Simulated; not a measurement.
# GdSi6, r2SCAN: a self-consistent calculation at fixed positions

Program: an electronic-structure code (development build), plane waves with its own PAW datasets. The cell is a known structure type with other elements put in, at an estimated volume. It was generated, and needn't be a real material.

## Input

Lengths are in Å, energies in eV and positions fractional. Keys for the starting density, mixing and convergence are left out.

```yaml
crystal:
  lattice:
    - [4.964749, 0.0, 0.0]
    - [0.0, 4.964749, 0.0]
    - [0.0, 0.0, 4.964749]
  atoms:
    - { symbol: Gd, position: [0.0, 0.0, 0.0] }
    - { symbol: Si, position: [0.207, 0.5, 0.5] }
    - { symbol: Si, position: [0.5, 0.207, 0.5] }
    - { symbol: Si, position: [0.793, 0.5, 0.5] }
    - { symbol: Si, position: [0.5, 0.793, 0.5] }
    - { symbol: Si, position: [0.5, 0.5, 0.207] }
    - { symbol: Si, position: [0.5, 0.5, 0.793] }
kpoints:
  mp_grid: { grid: [4, 4, 4], shift: [0.5, 0.5, 0.5] }
magnetization:
  spin_polarized: false
scf:
  occupations: { method: fermi_dirac }
  lower_state_search: standard
hamiltonian:
  pseudopotentials: { kind: paw }
  xc: r2scan
basis:
  ecutwfc: 500
```

## Result

- Free energy: -13159.1697 eV per cell, -1879.8814 eV per atom (its zero depends on the PAW datasets)
- Energy extrapolated to zero smearing: -13159.0903 eV per cell
- Valence electrons: 42
- k-points at the start of the run: 32 (the crystal's symmetry wasn't imposed)
- Spin: not polarised

Electrons near each atom are the smooth valence density's integral over a sphere (radii in Å: Gd 1.40, Si 1.40). The spheres may overlap, only waves up to 11 Å⁻¹ are summed, and the values aren't ionic charges.

| Atom | Electrons |
|---|---|
| Gd 1 | 15.73 |
| Si 2 | 4.96 |
| Si 3 | 4.96 |
| Si 4 | 4.96 |
| Si 5 | 4.96 |
| Si 6 | 4.96 |
| Si 7 | 4.96 |

Long-wave Fourier components of the smooth valence density, as its integral over the cell times exp(-iG·r), in electrons:

| h k l | d, Å | Re | Im |
|---|---|---|---|
| 0 0 1 | 4.965 | 5.25 | 0.00 |
| 0 1 0 | 4.965 | 5.25 | 0.00 |
| 1 0 0 | 4.965 | 5.25 | 0.00 |
| 0 1 1 | 3.511 | 13.4 | 0.00 |
| 0 1 -1 | 3.511 | 13.4 | 0.00 |
| 1 0 1 | 3.511 | 13.4 | 0.00 |
| 1 0 -1 | 3.511 | 13.4 | 0.00 |
| 1 1 0 | 3.511 | 13.4 | 0.00 |
| 1 -1 0 | 3.511 | 13.4 | 0.00 |
| 1 1 1 | 2.866 | 11.5 | 0.00 |
| 1 1 -1 | 2.866 | 11.5 | 0.00 |
| 1 -1 1 | 2.866 | 11.5 | 0.00 |
| 1 -1 -1 | 2.866 | 11.5 | 0.00 |
| 0 0 2 | 2.482 | 10.4 | 0.00 |

This state isn't known to be the ground state.
